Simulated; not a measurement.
# TbO2, PBE +U with spin-orbit coupling: a self-consistent calculation at fixed positions

Program: an electronic-structure code (development build), plane waves with its own PAW datasets. The cell is a known structure type with other elements put in, at an estimated volume. It was generated, and needn't be a real material.

## Input

Lengths are in Å, energies in eV and positions fractional. Keys for the starting density, mixing and convergence are left out.

```yaml
crystal:
  lattice:
    - [0.0, 2.63364417, 2.63364417]
    - [2.63364417, 0.0, 2.63364417]
    - [2.63364417, 2.63364417, 0.0]
  atoms:
    - { symbol: Tb, position: [0.0, 0.0, 0.0] }
    - { symbol: O, position: [0.25, 0.25, 0.25] }
    - { symbol: O, position: [0.75, 0.75, 0.75] }
kpoints:
  mp_grid: { grid: [6, 6, 6], shift: [0.0, 0.0, 0.0] }
magnetization:
  noncollinear: true
  spin_orbit: true
scf:
  occupations: { method: fermi_dirac, width: 0.0218 }
hamiltonian:
  pseudopotentials: { kind: paw_fr }
  xc: pbe
  hubbard:
    projectors: all-electron-ortho-atomic
    sites: [{ species: Tb, l: f, u_eff: 3.3 }]
basis:
  ecutwfc: 420
```

## Result

- Free energy: -11087.1137 eV per cell, -3695.7046 eV per atom (its zero depends on the PAW datasets)
- Energy extrapolated to zero smearing: -11087.1089 eV per cell
- Valence electrons: 31
- k-points at the start of the run: 112 (the crystal's symmetry wasn't imposed)
- Spin: spinor wavefunctions, with every site's spin moment under 0.01 μB

Electrons near each atom are the smooth valence density's integral over a sphere (radii in Å: Tb 1.40, O 0.95). The spheres may overlap, only waves up to 11 Å⁻¹ are summed, and the values aren't ionic charges.

| Atom | Electrons |
|---|---|
| Tb 1 | 17.05 |
| O 2 | 5.65 |
| O 3 | 5.65 |

Eigenvalues of the Hubbard occupation matrices (spin and orbital together):

- Tb 1 4f: 0.03 0.03 0.04 0.04 0.09 0.09 0.92 0.92 0.99 0.99 0.99 0.99 0.99 0.99

Long-wave Fourier components of the smooth valence density, as its integral over the cell times exp(-iG·r), in electrons:

| h k l | d, Å | Re | Im |
|---|---|---|---|
| 0 0 1 | 3.041 | 11.7 | 0.00 |
| 0 1 0 | 3.041 | 11.7 | 0.00 |
| 1 0 0 | 3.041 | 11.7 | 0.00 |
| 1 1 1 | 3.041 | 11.7 | 0.00 |
| 0 1 1 | 2.634 | 2.13 | 0.00 |
| 1 0 1 | 2.634 | 2.13 | 0.00 |
| 1 1 0 | 2.634 | 2.13 | 0.00 |
| 0 1 -1 | 1.862 | 12.2 | 0.00 |
| 1 0 -1 | 1.862 | 12.2 | 0.00 |
| 1 1 2 | 1.862 | 12.3 | 0.00 |
| 1 2 1 | 1.862 | 12.3 | 0.00 |
| 1 -1 0 | 1.862 | 12.2 | 0.00 |
| 2 1 1 | 1.862 | 12.3 | 0.00 |
| 0 1 2 | 1.588 | 5.15 | 0.00 |

A later search on this cell and these settings reached a state 1838 meV per atom lower, so the state above isn't the ground state. An open f shell has many self-consistent states, and a run often ends in a higher one.
